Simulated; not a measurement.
# Zn2CaSb2, a composed functional: a self-consistent calculation at fixed positions

Program: an electronic-structure code (development build), plane waves with its own PAW datasets. The cell is strained, with displaced atoms. It was generated, and needn't be a real material.

## Input

Lengths are in Å, energies in eV and positions fractional. Keys for the starting density, mixing and convergence are left out.

```yaml
crystal:
  lattice:
    - [4.557078, -0.070393, -0.05327]
    - [-2.339501, 3.662084, -0.09057]
    - [-0.089531, -0.22746, 7.673556]
  atoms:
    - { symbol: Zn, position: [0.335301, 0.669384, 0.625641] }
    - { symbol: Zn, position: [0.671374, 0.325163, 0.336814] }
    - { symbol: Ca, position: [0.967464, 0.934644, 0.994687] }
    - { symbol: Sb, position: [0.336224, 0.696091, 0.256447] }
    - { symbol: Sb, position: [0.739211, 0.379491, 0.758991] }
kpoints:
  mp_grid: { grid: [5, 5, 3], shift: [0.5, 0.5, 0.5] }
magnetization:
  spin_polarized: false
scf:
  occupations: { method: fermi_dirac }
  lower_state_search: "off"
hamiltonian:
  pseudopotentials: { kind: paw }
  xc: { exchange: { rpw86: 0.78, slater: 0.22 }, correlation: pbesol }
basis:
  ecutwfc: 420
```

## Result

- Free energy: -21446.0289 eV per cell, -4289.2058 eV per atom (its zero depends on the PAW datasets)
- Energy extrapolated to zero smearing: -21446.0265 eV per cell
- Valence electrons: 64
- k-points at the start of the run: 38
- Spin: not polarised

Electrons near each atom are the smooth valence density's integral over a sphere (radii in Å: Zn 1.40, Ca 1.40, Sb 1.40). The spheres may overlap, only waves up to 11 Å⁻¹ are summed, and the values aren't ionic charges.

| Atom | Electrons |
|---|---|
| Zn 1 | 11.18 |
| Zn 2 | 11.35 |
| Ca 3 | 8.55 |
| Sb 4 | 13.37 |
| Sb 5 | 13.35 |

Long-wave Fourier components of the smooth valence density, as its integral over the cell times exp(-iG·r), in electrons:

| h k l | d, Å | Re | Im |
|---|---|---|---|
| 0 0 1 | 7.660 | -4.66 | -1.28 |
| 1 -1 0 | 3.914 | -17.4 | -1.02 |
| 0 0 2 | 3.830 | -19.0 | 1.44 |
| 1 0 0 | 3.798 | -8.93 | 3.08 |
| 0 1 0 | 3.620 | -13.7 | 5.09 |
| 1 -1 1 | 3.503 | 15.5 | -2.33 |
| 1 0 -1 | 3.478 | 18.0 | -1.51 |
| 1 -1 -1 | 3.468 | 8.35 | -5.08 |
| 0 1 -1 | 3.355 | 6.96 | 3.61 |
| 1 0 1 | 3.333 | 5.57 | 8.42 |
| 0 1 1 | 3.197 | 13.2 | -2.84 |
| 1 0 -2 | 2.772 | 25.5 | -3.96 |
| 1 -1 2 | 2.755 | 30.8 | 1.24 |
| 1 -1 -2 | 2.721 | 4.54 | 2.59 |

This state isn't known to be the ground state.
